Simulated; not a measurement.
# Ge2TbIr2, r2SCAN: a self-consistent calculation at fixed positions

Program: an electronic-structure code (development build), plane waves with its own PAW datasets. The cell is disordered. It was generated, and needn't be a real material.

## Input

Lengths are in Å, energies in eV and positions fractional. Keys for the starting density, mixing and convergence are left out.

```yaml
crystal:
  lattice:
    - [5.38867, 0.513739, 0.775781]
    - [-0.035909, 3.823588, -0.22373]
    - [-0.824426, 0.441073, 4.720352]
  atoms:
    - { symbol: Ge, position: [0.927601, 0.441804, 0.689253] }
    - { symbol: Ge, position: [0.793505, 0.949908, 0.940307] }
    - { symbol: Tb, position: [0.533078, 0.502548, 0.28751] }
    - { symbol: Ir, position: [0.350851, 0.142851, 0.793523] }
    - { symbol: Ir, position: [0.063562, 0.936829, 0.380603] }
kpoints:
  mp_grid: { grid: [4, 5, 4], shift: [0.5, 0.0, 0.5] }
magnetization:
  spin_polarized: false
scf:
  occupations: { method: gaussian, width: 0.0248 }
hamiltonian:
  pseudopotentials: { kind: paw }
  xc: r2scan
basis:
  ecutwfc: 500
```

## Result

- Free energy: -42454.0806 eV per cell, -8490.8161 eV per atom (its zero depends on the PAW datasets)
- Energy extrapolated to zero smearing: -42454.0795 eV per cell
- Valence electrons: 81
- k-points at the start of the run: 40
- Spin: not polarised

Electrons near each atom are the smooth valence density's integral over a sphere (radii in Å: Ge 1.40, Tb 1.40, Ir 1.40). The spheres may overlap, only waves up to 11 Å⁻¹ are summed, and the values aren't ionic charges.

| Atom | Electrons |
|---|---|
| Ge 1 | 13.33 |
| Ge 2 | 13.26 |
| Tb 3 | 16.79 |
| Ir 4 | 15.92 |
| Ir 5 | 15.96 |

Long-wave Fourier components of the smooth valence density, as its integral over the cell times exp(-iG·r), in electrons:

| h k l | d, Å | Re | Im |
|---|---|---|---|
| 1 0 0 | 5.451 | 3.50 | 3.23 |
| 0 0 1 | 4.808 | -3.22 | 4.47 |
| 0 1 0 | 3.817 | 5.36 | -5.10 |
| 1 0 -1 | 3.649 | -8.27 | -0.35 |
| 1 0 1 | 3.564 | -7.03 | 16.1 |
| 1 1 0 | 3.246 | 4.61 | -0.39 |
| 0 1 1 | 3.045 | 22.2 | 5.06 |
| 1 -1 0 | 3.019 | 16.7 | -11.9 |
| 0 1 -1 | 2.936 | -2.75 | -6.57 |
| 2 0 0 | 2.725 | 11.2 | 9.89 |
| 1 1 1 | 2.713 | -8.63 | -19.3 |
| 1 1 -1 | 2.668 | -10.1 | 41.4 |
| 1 -1 -1 | 2.607 | 1.81 | 28.0 |
| 1 -1 1 | 2.509 | 1.63 | -7.93 |

This state isn't known to be the ground state.
